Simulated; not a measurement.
# Cu4Pb2O4, r2SCAN: a self-consistent calculation at fixed positions

Program: an electronic-structure code (development build), plane waves with its own PAW datasets. The cell is strained, with displaced atoms. It was generated, and needn't be a real material.

## Input

Lengths are in Å, energies in eV and positions fractional. Keys for the starting density, mixing and convergence are left out.

```yaml
crystal:
  lattice:
    - [4.120886, 4.147936, 0.015849]
    - [4.078552, -4.105944, 0.005152]
    - [4.050172, 0.015089, -4.414218]
  atoms:
    - { symbol: Cu, position: [0.948716, 0.967296, 0.044178] }
    - { symbol: Cu, position: [0.015198, 0.022008, 0.457421] }
    - { symbol: Pb, position: [0.344356, 0.7062, 0.715279] }
    - { symbol: Pb, position: [0.622504, 0.372604, 0.231728] }
    - { symbol: O, position: [0.303369, 0.970321, 0.836047] }
    - { symbol: O, position: [0.003551, 0.642857, 0.719167] }
    - { symbol: O, position: [0.634145, 0.007393, 0.230236] }
    - { symbol: O, position: [0.982134, 0.366932, 0.3163] }
    - { symbol: Cu, position: [0.52789, 0.993327, 0.01731] }
    - { symbol: Cu, position: [0.958598, 0.462512, 0.548015] }
kpoints:
  mp_grid: { grid: [4, 4, 4], shift: [0.5, 0.5, 0.5] }
magnetization:
  spin_polarized: false
scf:
  occupations: { method: fermi_dirac, width: 0.0521 }
  lower_state_search: "off"
hamiltonian:
  pseudopotentials: { kind: paw }
  xc: r2scan
basis:
  ecutwfc: 500
```

## Result

- Free energy: -52635.5463 eV per cell, -5263.5546 eV per atom (its zero depends on the PAW datasets)
- Energy extrapolated to zero smearing: -52635.5463 eV per cell
- Valence electrons: 128
- k-points at the start of the run: 32
- Spin: not polarised

Electrons near each atom are the smooth valence density's integral over a sphere (radii in Å: Cu 1.40, Pb 1.40, O 0.95). The spheres may overlap, only waves up to 11 Å⁻¹ are summed, and the values aren't ionic charges.

| Atom | Electrons |
|---|---|
| Cu 1 | 19.41 |
| Cu 2 | 18.88 |
| Pb 3 | 12.45 |
| Pb 4 | 11.99 |
| O 5 | 5.79 |
| O 6 | 5.79 |
| O 7 | 5.97 |
| O 8 | 5.81 |
| Cu 9 | 19.11 |
| Cu 10 | 19.47 |

Long-wave Fourier components of the smooth valence density, as the integral over the cell of the density times exp(-iG·r), in electrons:

| h k l | d, Å | Re | Im |
|---|---|---|---|
| 1 0 0 | 4.904 | 24.5 | 8.98 |
| 0 1 0 | 4.861 | 27.1 | 1.45 |
| 1 0 1 | 4.852 | -12.2 | 7.74 |
| 0 1 1 | 4.826 | 12.8 | -3.70 |
| 0 0 1 | 4.425 | -0.22 | -6.21 |
| 1 -1 0 | 4.127 | -19.2 | 2.20 |
| 1 1 1 | 4.099 | 3.52 | 11.7 |
| 1 1 0 | 3.028 | 5.43 | -4.16 |
| 1 -1 -1 | 3.022 | 0.51 | 14.1 |
| 1 -1 1 | 3.014 | 1.55 | -13.6 |
| 1 1 2 | 2.987 | 1.67 | 4.80 |
| 2 0 1 | 2.923 | -25.4 | -12.2 |
| 0 2 1 | 2.893 | 21.7 | -6.46 |
| 1 0 -1 | 2.646 | -46.5 | 3.23 |

This state isn't known to be the ground state.
